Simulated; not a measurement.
# Li4S8W2, r2SCAN: a self-consistent calculation at fixed positions

Program: an electronic-structure code (development build), plane waves with its own PAW datasets. The cell is a known structure type with other elements put in, at an estimated volume. It was generated, and needn't be a real material.

## Input

Lengths are in Å, energies in eV and positions fractional. Keys for the starting density, mixing and convergence are left out.

```yaml
crystal:
  lattice:
    - [5.862575, 3.57897817, 0.0]
    - [5.862575, -3.57897817, 0.0]
    - [0.06077146, 0.0, -6.00352176]
  atoms:
    - { symbol: Li, position: [0.652, 0.946, 0.754] }
    - { symbol: Li, position: [0.054, 0.348, 0.746] }
    - { symbol: Li, position: [0.348, 0.054, 0.246] }
    - { symbol: Li, position: [0.946, 0.652, 0.254] }
    - { symbol: S, position: [0.2683, 0.9843, 0.8779] }
    - { symbol: S, position: [0.0157, 0.7317, 0.6221] }
    - { symbol: S, position: [0.7317, 0.0157, 0.1221] }
    - { symbol: S, position: [0.9843, 0.2683, 0.3779] }
    - { symbol: W, position: [0.32837, 0.67163, 0.75] }
    - { symbol: W, position: [0.67163, 0.32837, 0.25] }
    - { symbol: S, position: [0.4929, 0.2925, 0.5585] }
    - { symbol: S, position: [0.7075, 0.5071, 0.9415] }
    - { symbol: S, position: [0.5071, 0.7075, 0.4415] }
    - { symbol: S, position: [0.2925, 0.4929, 0.0585] }
kpoints:
  mp_grid: { grid: [3, 3, 3], shift: [0.0, 0.0, 0.0] }
magnetization:
  spin_polarized: false
scf:
  occupations: { method: fermi_dirac }
  lower_state_search: "off"
hamiltonian:
  pseudopotentials: { kind: paw }
  xc: r2scan
basis:
  ecutwfc: 500
```

## Result

- Free energy: -28873.3492 eV per cell, -2062.3821 eV per atom (its zero depends on the PAW datasets)
- Energy extrapolated to zero smearing: -28873.3471 eV per cell
- Valence electrons: 88
- k-points at the start of the run: 10
- Spin: not polarised

Electrons near each atom are the smooth valence density's integral over a sphere (radii in Å: Li 1.40, S 1.32, W 1.40). The spheres may overlap, only waves up to 11 Å⁻¹ are summed, and the values aren't ionic charges.

| Atom | Electrons |
|---|---|
| Li 1 | 2.83 |
| Li 2 | 2.83 |
| Li 3 | 2.83 |
| Li 4 | 2.83 |
| S 5 | 5.59 |
| S 6 | 5.59 |
| S 7 | 5.59 |
| S 8 | 5.59 |
| W 9 | 12.89 |
| W 10 | 12.89 |
| S 11 | 5.52 |
| S 12 | 5.52 |
| S 13 | 5.52 |
| S 14 | 5.52 |

Long-wave Fourier components of the smooth valence density, as the integral over the cell of the density times exp(-iG·r), in electrons:

| h k l | d, Å | Re | Im |
|---|---|---|---|
| 0 1 0 | 6.109 | -12.9 | 0.00 |
| 1 0 0 | 6.109 | -12.9 | 0.00 |
| 1 1 0 | 5.862 | 18.9 | 0.00 |
| 0 1 1 | 4.293 | -17.5 | 0.00 |
| 1 0 1 | 4.293 | 17.5 | 0.00 |
| 0 1 -1 | 4.271 | 19.6 | 0.00 |
| 1 0 -1 | 4.271 | -19.6 | 0.00 |
| 1 -1 0 | 3.579 | -10.7 | 0.00 |
| 1 2 0 | 3.430 | -12.8 | 0.00 |
| 2 1 0 | 3.430 | -12.8 | 0.00 |
| 1 -1 1 | 3.074 | -8.18 | 0.00 |
| 1 -1 -1 | 3.074 | 8.18 | 0.00 |
| 0 2 0 | 3.055 | -5.78 | 0.00 |
| 2 0 0 | 3.055 | -5.78 | 0.00 |

This state isn't known to be the ground state.
